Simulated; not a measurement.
# Sr4Zn4As6, a composed functional: a self-consistent calculation at fixed positions

Program: an electronic-structure code (development build), plane waves with its own PAW datasets. The cell is a known structure type with other elements put in, at an estimated volume. It was generated, and needn't be a real material.

## Input

Lengths are in Å, energies in eV and positions fractional. Keys for the starting density, mixing and convergence are left out.

```yaml
crystal:
  lattice:
    - [0.0, 4.214605, 0.0]
    - [7.9399, -2.107302, 0.0]
    - [-0.941674, 2.107302, -9.448936]
  atoms:
    - { symbol: Sr, position: [0.26674, 0.86919, 0.33571] }
    - { symbol: Sr, position: [0.73326, 0.13081, 0.66429] }
    - { symbol: Sr, position: [0.39395, 0.73768, 0.94978] }
    - { symbol: Sr, position: [0.60605, 0.26232, 0.05022] }
    - { symbol: Zn, position: [0.04012, 0.76594, 0.6857] }
    - { symbol: Zn, position: [0.95988, 0.23406, 0.3143] }
    - { symbol: Zn, position: [0.41019, 0.47324, 0.65286] }
    - { symbol: Zn, position: [0.58981, 0.52676, 0.34714] }
    - { symbol: As, position: [0.07743, 0.02999, 0.87513] }
    - { symbol: As, position: [0.92257, 0.97001, 0.12487] }
    - { symbol: As, position: [0.15341, 0.50649, 0.19967] }
    - { symbol: As, position: [0.84659, 0.49351, 0.80033] }
    - { symbol: As, position: [0.38709, 0.2341, 0.45992] }
    - { symbol: As, position: [0.61291, 0.7659, 0.54008] }
kpoints:
  mp_grid: { grid: [5, 3, 2], shift: [0.0, 0.0, 0.5] }
magnetization:
  spin_polarized: false
scf:
  occupations: { method: fermi_dirac, width: 0.1036 }
  lower_state_search: "off"
hamiltonian:
  pseudopotentials: { kind: paw }
  xc:
    exchange: { pbe: { weight: 1.0, kappa: 0.647, mu: 0.1116 } }
    correlation: pbe
basis:
  ecutwfc: 420
```

## Result

- Free energy: -55791.0214 eV per cell, -3985.0730 eV per atom (its zero depends on the PAW datasets)
- Energy extrapolated to zero smearing: -55791.0026 eV per cell
- Valence electrons: 178
- k-points at the start of the run: 15
- Spin: not polarised

Electrons near each atom are the smooth valence density's integral over a sphere (radii in Å: Sr 1.40, Zn 1.40, As 1.40). The spheres may overlap, only waves up to 11 Å⁻¹ are summed, and the values aren't ionic charges.

| Atom | Electrons |
|---|---|
| Sr 1 | 8.12 |
| Sr 2 | 8.12 |
| Sr 3 | 8.08 |
| Sr 4 | 8.08 |
| Zn 5 | 11.35 |
| Zn 6 | 11.35 |
| Zn 7 | 11.31 |
| Zn 8 | 11.31 |
| As 9 | 14.17 |
| As 10 | 14.17 |
| As 11 | 14.22 |
| As 12 | 14.22 |
| As 13 | 14.25 |
| As 14 | 14.25 |

Long-wave Fourier components of the smooth valence density, as its integral over the cell times exp(-iG·r), in electrons:

| h k l | d, Å | Re | Im |
|---|---|---|---|
| 0 0 1 | 9.449 | -12.8 | 0.00 |
| 0 1 0 | 7.901 | -7.20 | 0.00 |
| 0 1 -1 | 6.380 | 26.3 | 0.00 |
| 0 1 1 | 5.785 | -1.35 | 0.00 |
| 0 0 2 | 4.724 | -14.7 | 0.00 |
| 0 1 -2 | 4.245 | 10.1 | 0.00 |
| 1 -1 1 | 4.002 | 7.86 | 0.00 |
| 1 0 0 | 4.002 | 7.86 | 0.00 |
| 1 0 1 | 3.960 | 19.8 | 0.00 |
| 1 -1 0 | 3.960 | 19.8 | 0.00 |
| 0 2 0 | 3.950 | 8.73 | 0.00 |
| 0 1 2 | 3.889 | 33.4 | 0.00 |
| 0 2 -1 | 3.780 | 25.6 | 0.00 |
| 0 2 1 | 3.522 | 34.4 | 0.00 |

This state isn't known to be the ground state.
